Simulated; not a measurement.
# TeO2La2, PBE: a self-consistent calculation at fixed positions

Program: an electronic-structure code (development build), plane waves with its own PAW datasets. The cell matches entry 1522145 of the Crystallography Open Database, at 0.986 times its volume per atom.

## Input

Lengths are in Å, energies in eV and positions fractional. Keys for the starting density, mixing and convergence are left out.

```yaml
crystal:
  lattice:
    - [0.0, 4.103831, 0.0]
    - [4.103831, 0.0, 0.0]
    - [2.051916, 2.051916, -6.517399]
  atoms:
    - { symbol: Te, position: [0.0, 0.0, 0.0] }
    - { symbol: O, position: [0.25, 0.75, 0.5] }
    - { symbol: O, position: [0.75, 0.25, 0.5] }
    - { symbol: La, position: [0.34175, 0.34175, 0.3165] }
    - { symbol: La, position: [0.65825, 0.65825, 0.6835] }
kpoints:
  mp_grid: { grid: [5, 5, 3], shift: [0.0, 0.0, 0.5] }
magnetization:
  spin_polarized: false
scf:
  occupations: { method: fermi_dirac }
  lower_state_search: "off"
hamiltonian:
  pseudopotentials: { kind: paw }
  xc: pbe
basis:
  ecutwfc: 420
```

## Result

- Free energy: -20625.0517 eV per cell, -4125.0103 eV per atom (its zero depends on the PAW datasets)
- Energy extrapolated to zero smearing: -20625.0517 eV per cell
- Valence electrons: 50
- k-points at the start of the run: 24
- Spin: not polarised

Electrons near each atom are the smooth valence density's integral over a sphere (radii in Å: Te 1.40, O 0.95, La 1.40). The spheres may overlap, only waves up to 11 Å⁻¹ are summed, and the values aren't ionic charges.

| Atom | Electrons |
|---|---|
| Te 1 | 14.21 |
| O 2 | 5.71 |
| O 3 | 5.71 |
| La 4 | 8.28 |
| La 5 | 8.28 |

Long-wave Fourier components of the smooth valence density, as its integral over the cell times exp(-iG·r), in electrons:

| h k l | d, Å | Re | Im |
|---|---|---|---|
| 0 0 1 | 6.517 | -4.28 | 0.00 |
| 0 1 0 | 3.914 | 5.24 | 0.00 |
| 0 1 1 | 3.914 | 5.24 | 0.00 |
| 1 0 0 | 3.914 | 5.24 | 0.00 |
| 1 0 1 | 3.914 | 5.24 | 0.00 |
| 0 0 2 | 3.259 | 13.5 | 0.00 |
| 0 1 2 | 2.983 | 17.3 | 0.00 |
| 0 1 -1 | 2.983 | 17.3 | 0.00 |
| 1 0 2 | 2.983 | 17.3 | 0.00 |
| 1 0 -1 | 2.983 | 17.3 | 0.00 |
| 1 -1 0 | 2.902 | 7.79 | 0.00 |
| 1 1 1 | 2.902 | 7.79 | 0.00 |
| 1 -1 1 | 2.651 | 14.0 | 0.00 |
| 1 -1 -1 | 2.651 | 14.0 | 0.00 |

This state isn't known to be the ground state.
